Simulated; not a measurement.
# CaSnB2O6, a composed functional: a self-consistent calculation at fixed positions

Program: an electronic-structure code (development build), plane waves with its own PAW datasets. The cell matches entry 9009324 of the Crystallography Open Database, at 0.986 times its volume per atom.

## Input

Lengths are in Å, energies in eV and positions fractional. Keys for the starting density, mixing and convergence are left out.

```yaml
crystal:
  lattice:
    - [2.4176537, 1.39582923, 5.33496247]
    - [-2.4176537, 1.39582923, 5.33496247]
    - [0.0, -2.79166841, 5.33496247]
  atoms:
    - { symbol: Ca, position: [0.0, 0.0, 0.0] }
    - { symbol: Sn, position: [0.5, 0.5, 0.5] }
    - { symbol: B, position: [0.2395, 0.2395, 0.2395] }
    - { symbol: B, position: [0.7605, 0.7605, 0.7605] }
    - { symbol: O, position: [0.508, 0.9441, 0.273] }
    - { symbol: O, position: [0.273, 0.508, 0.9441] }
    - { symbol: O, position: [0.9441, 0.273, 0.508] }
    - { symbol: O, position: [0.492, 0.0559, 0.727] }
    - { symbol: O, position: [0.727, 0.492, 0.0559] }
    - { symbol: O, position: [0.0559, 0.727, 0.492] }
kpoints:
  mp_grid: { grid: [5, 5, 5], shift: [0.5, 0.5, 0.5] }
magnetization:
  spin_polarized: false
scf:
  occupations: { method: fermi_dirac, width: 0.1051 }
  lower_state_search: "off"
hamiltonian:
  pseudopotentials: { kind: paw }
  xc:
    exchange: { pbe: { weight: 1.0, kappa: 1.289, mu: 0.2544 } }
    correlation: pbe
basis:
  ecutwfc: 420
```

## Result

- Free energy: -11647.5486 eV per cell, -1164.7549 eV per atom (its zero depends on the PAW datasets)
- Energy extrapolated to zero smearing: -11647.5486 eV per cell
- Valence electrons: 66
- k-points at the start of the run: 23
- Spin: not polarised

Electrons near each atom are the smooth valence density's integral over a sphere (radii in Å: Ca 1.40, Sn 1.40, B 1.15, O 0.95). The spheres may overlap, only waves up to 11 Å⁻¹ are summed, and the values aren't ionic charges.

| Atom | Electrons |
|---|---|
| Ca 1 | 8.54 |
| Sn 2 | 12.80 |
| B 3 | 5.43 |
| B 4 | 5.43 |
| O 5 | 5.95 |
| O 6 | 5.95 |
| O 7 | 5.95 |
| O 8 | 5.95 |
| O 9 | 5.95 |
| O 10 | 5.95 |

Long-wave Fourier components of the smooth valence density, as its integral over the cell times exp(-iG·r), in electrons:

| h k l | d, Å | Re | Im |
|---|---|---|---|
| 1 1 1 | 5.335 | -9.35 | 0.00 |
| 1 0 0 | 4.051 | -4.79 | 0.00 |
| 0 0 1 | 4.051 | -4.79 | 0.00 |
| 0 1 0 | 4.051 | -4.79 | 0.00 |
| 1 0 1 | 3.710 | 7.24 | 0.00 |
| 0 1 1 | 3.710 | 7.24 | 0.00 |
| 1 1 0 | 3.710 | 7.24 | 0.00 |
| 1 1 2 | 2.893 | 20.9 | 0.00 |
| 2 1 1 | 2.893 | 20.9 | 0.00 |
| 1 2 1 | 2.893 | 20.9 | 0.00 |
| 2 2 2 | 2.667 | -13.4 | 0.00 |
| 2 1 2 | 2.543 | 1.50 | 0.00 |
| 1 2 2 | 2.543 | 1.50 | 0.00 |
| 2 2 1 | 2.543 | 1.50 | 0.00 |

This state isn't known to be the ground state.
